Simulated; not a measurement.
# YbGe2Pd2, a composed functional: a self-consistent calculation at fixed positions

Program: an electronic-structure code (development build), plane waves with its own PAW datasets. The cell is strained, with displaced atoms. It was generated, and needn't be a real material.

## Input

Lengths are in Å, energies in eV and positions fractional. Keys for the starting density, mixing and convergence are left out.

```yaml
crystal:
  lattice:
    - [0.210997, 4.312854, 0.124883]
    - [4.359234, 0.210997, 0.019872]
    - [2.26192, 2.116158, -4.561526]
  atoms:
    - { symbol: Yb, position: [0.992325, 0.002405, 0.009625] }
    - { symbol: Ge, position: [0.403335, 0.385793, 0.249935] }
    - { symbol: Ge, position: [0.692934, 0.628361, 0.711972] }
    - { symbol: Pd, position: [0.772724, 0.246024, 0.50658] }
    - { symbol: Pd, position: [0.23616, 0.75488, 0.513014] }
kpoints:
  mp_grid: { grid: [5, 5, 4], shift: [0.0, 0.5, 0.0] }
magnetization:
  spin_polarized: false
scf:
  occupations: { method: fermi_dirac, width: 0.0105 }
  lower_state_search: standard
hamiltonian:
  pseudopotentials: { kind: paw }
  xc: { exchange: r2scan, correlation: pbe }
basis:
  ecutwfc: 500
```

## Result

- Free energy: -36381.6607 eV per cell, -7276.3321 eV per atom (its zero depends on the PAW datasets)
- Energy extrapolated to zero smearing: -36381.6602 eV per cell
- Valence electrons: 88
- k-points at the start of the run: 51
- Spin: not polarised

Electrons near each atom are the smooth valence density's integral over a sphere (radii in Å: Yb 1.40, Ge 1.40, Pd 1.40). The spheres may overlap, only waves up to 11 Å⁻¹ are summed, and the values aren't ionic charges.

| Atom | Electrons |
|---|---|
| Yb 1 | 22.02 |
| Ge 2 | 13.32 |
| Ge 3 | 13.68 |
| Pd 4 | 17.69 |
| Pd 5 | 17.74 |

Long-wave Fourier components of the smooth valence density, as its integral over the cell times exp(-iG·r), in electrons:

| h k l | d, Å | Re | Im |
|---|---|---|---|
| 0 0 1 | 4.628 | -12.5 | 0.29 |
| 1 0 0 | 3.985 | 9.04 | 4.90 |
| 0 1 0 | 3.940 | 3.56 | 0.42 |
| 0 1 1 | 3.924 | 4.17 | -2.34 |
| 1 0 1 | 3.808 | 0.68 | 2.84 |
| 1 1 1 | 3.212 | 12.2 | -2.75 |
| 1 -1 0 | 2.915 | 11.7 | -3.24 |
| 1 1 0 | 2.701 | 35.0 | 0.52 |
| 1 1 2 | 2.581 | 32.6 | -4.15 |
| 1 0 -1 | 2.579 | 25.8 | -4.66 |
| 0 1 -1 | 2.522 | 27.7 | -1.52 |
| 0 1 2 | 2.509 | 30.5 | 0.75 |
| 1 -1 -1 | 2.509 | 29.8 | 4.24 |
| 1 0 2 | 2.437 | 28.8 | -2.08 |

This state isn't known to be the ground state.
